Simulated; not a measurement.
# F8Se2Ni2, PBE with spin-orbit coupling: a self-consistent calculation at fixed positions

Program: an electronic-structure code (development build), plane waves with its own PAW datasets. The cell is a known structure type with other elements put in, at an estimated volume. It was generated, and needn't be a real material.

## Input

Lengths are in Å, energies in eV and positions fractional. Keys for the starting density, mixing and convergence are left out.

```yaml
crystal:
  lattice:
    - [2.833922, 4.31108, 0.0]
    - [2.833922, -4.31108, 0.0]
    - [0.0, 0.0, -6.968534]
  atoms:
    - { symbol: F, position: [0.25, 0.75, 0.95] }
    - { symbol: F, position: [0.75, 0.25, 0.45] }
    - { symbol: F, position: [0.75, 0.25, 0.05] }
    - { symbol: F, position: [0.25, 0.75, 0.55] }
    - { symbol: Se, position: [0.36, 0.64, 0.75] }
    - { symbol: Se, position: [0.64, 0.36, 0.25] }
    - { symbol: Ni, position: [0.0, 0.0, 0.0] }
    - { symbol: Ni, position: [0.0, 0.0, 0.5] }
    - { symbol: F, position: [0.73, 0.77, 0.75] }
    - { symbol: F, position: [0.27, 0.23, 0.25] }
    - { symbol: F, position: [0.77, 0.73, 0.25] }
    - { symbol: F, position: [0.23, 0.27, 0.75] }
kpoints:
  mp_grid: { grid: [4, 4, 3], shift: [0.0, 0.0, 0.5] }
magnetization:
  noncollinear: true
  spin_orbit: true
scf:
  occupations: { method: methfessel_paxton, width: 0.0335 }
hamiltonian:
  pseudopotentials: { kind: paw_fr }
  xc: pbe
basis:
  ecutwfc: 420
```

## Result

- Free energy: -29066.0371 eV per cell, -2422.1698 eV per atom (its zero depends on the PAW datasets)
- Energy extrapolated to zero smearing: -29066.0371 eV per cell
- Valence electrons: 124
- k-points at the start of the run: 14
- Spin: spinor wavefunctions, with every site's spin moment under 0.01 μB

Electrons near each atom are the smooth valence density's integral over a sphere (radii in Å: F 0.96, Se 1.40, Ni 1.38). The spheres may overlap, only waves up to 11 Å⁻¹ are summed, and the values aren't ionic charges.

| Atom | Electrons |
|---|---|
| F 1 | 6.81 |
| F 2 | 6.81 |
| F 3 | 6.81 |
| F 4 | 6.81 |
| Se 5 | 17.36 |
| Se 6 | 17.36 |
| Ni 7 | 17.23 |
| Ni 8 | 17.23 |
| F 9 | 6.76 |
| F 10 | 6.76 |
| F 11 | 6.76 |
| F 12 | 6.76 |

Long-wave Fourier components of the smooth valence density, as its integral over the cell times exp(-iG·r), in electrons:

| h k l | d, Å | Re | Im |
|---|---|---|---|
| 0 1 0 | 4.736 | 15.1 | 0.00 |
| 1 0 0 | 4.736 | 15.1 | 0.00 |
| 1 -1 0 | 4.311 | 25.6 | 0.00 |
| 0 1 1 | 3.917 | -26.2 | 0.00 |
| 0 1 -1 | 3.917 | 26.2 | 0.00 |
| 1 0 1 | 3.917 | 26.2 | 0.00 |
| 1 0 -1 | 3.917 | -26.2 | 0.00 |
| 1 -1 1 | 3.666 | -29.1 | 0.00 |
| 1 -1 -1 | 3.666 | 29.1 | 0.00 |
| 0 0 2 | 3.484 | 1.69 | 0.00 |
| 1 1 0 | 2.834 | 47.1 | 0.00 |
| 0 1 2 | 2.807 | 39.6 | 0.00 |
| 0 1 -2 | 2.807 | 39.6 | 0.00 |
| 1 0 2 | 2.807 | 39.6 | 0.00 |

This state isn't known to be the ground state.
